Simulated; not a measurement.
# Pb2IrTeO6, r2SCAN: a self-consistent calculation at fixed positions

Program: an electronic-structure code (development build), plane waves with its own PAW datasets. The cell is a known structure type with other elements put in, then strained and with its atoms displaced. It was generated, and needn't be a real material.

## Input

Lengths are in Å, energies in eV and positions fractional. Keys for the starting density, mixing and convergence are left out.

```yaml
crystal:
  lattice:
    - [-2.84086, 2.88264, 4.033098]
    - [2.833392, -2.864627, 4.015075]
    - [2.823129, 2.846895, -4.020357]
  atoms:
    - { symbol: Pb, position: [0.256139, 0.750235, 0.501041] }
    - { symbol: Pb, position: [0.774229, 0.263972, 0.508591] }
    - { symbol: Ir, position: [0.006268, 0.976099, 0.006818] }
    - { symbol: Te, position: [0.504927, 0.501273, 0.98375] }
    - { symbol: O, position: [0.26019, 0.242227, 0.493257] }
    - { symbol: O, position: [0.279688, 0.763685, 0.036197] }
    - { symbol: O, position: [0.727381, 0.740622, 0.470868] }
    - { symbol: O, position: [0.721196, 0.250365, 0.974302] }
    - { symbol: O, position: [0.259619, 0.263941, 0.990399] }
    - { symbol: O, position: [0.74777, 0.736618, 0.998232] }
kpoints:
  mp_grid: { grid: [4, 4, 5], shift: [0.0, 0.0, 0.0] }
magnetization:
  spin_polarized: false
scf:
  occupations: { method: fermi_dirac }
  lower_state_search: "off"
hamiltonian:
  pseudopotentials: { kind: paw }
  xc: r2scan
basis:
  ecutwfc: 500
```

## Result

- Free energy: -46188.7311 eV per cell, -4618.8731 eV per atom (its zero depends on the PAW datasets)
- Energy extrapolated to zero smearing: -46188.7075 eV per cell
- Valence electrons: 97
- k-points at the start of the run: 42
- Spin: not polarised

Electrons near each atom are the smooth valence density's integral over a sphere (radii in Å: Pb 1.40, Ir 1.40, Te 1.40, O 0.95). The spheres may overlap, only waves up to 11 Å⁻¹ are summed, and the values aren't ionic charges.

| Atom | Electrons |
|---|---|
| Pb 1 | 11.74 |
| Pb 2 | 11.74 |
| Ir 3 | 16.26 |
| Te 4 | 15.27 |
| O 5 | 5.80 |
| O 6 | 5.79 |
| O 7 | 5.74 |
| O 8 | 5.77 |
| O 9 | 5.71 |
| O 10 | 5.86 |

Long-wave Fourier components of the smooth valence density, as its integral over the cell times exp(-iG·r), in electrons:

| h k l | d, Å | Re | Im |
|---|---|---|---|
| 1 0 0 | 4.677 | -1.15 | -0.30 |
| 0 1 -1 | 4.658 | -2.14 | 3.88 |
| 1 0 -1 | 4.632 | 0.39 | 1.63 |
| 0 1 0 | 4.624 | -0.40 | 2.06 |
| 1 -1 0 | 4.038 | 14.9 | -2.41 |
| 1 1 -1 | 4.024 | 15.0 | 2.63 |
| 0 0 1 | 4.013 | 14.8 | 0.07 |
| 1 -1 1 | 2.865 | 24.0 | -3.41 |
| 2 0 -1 | 2.857 | 23.4 | -3.82 |
| 1 1 0 | 2.844 | 23.1 | -2.20 |
| 0 2 -1 | 2.844 | 23.0 | 2.10 |
| 1 1 -2 | 2.839 | 23.0 | 0.77 |
| 1 -1 -1 | 2.828 | 23.2 | -2.79 |
| 2 -1 0 | 2.445 | 0.38 | -1.23 |

This state isn't known to be the ground state.
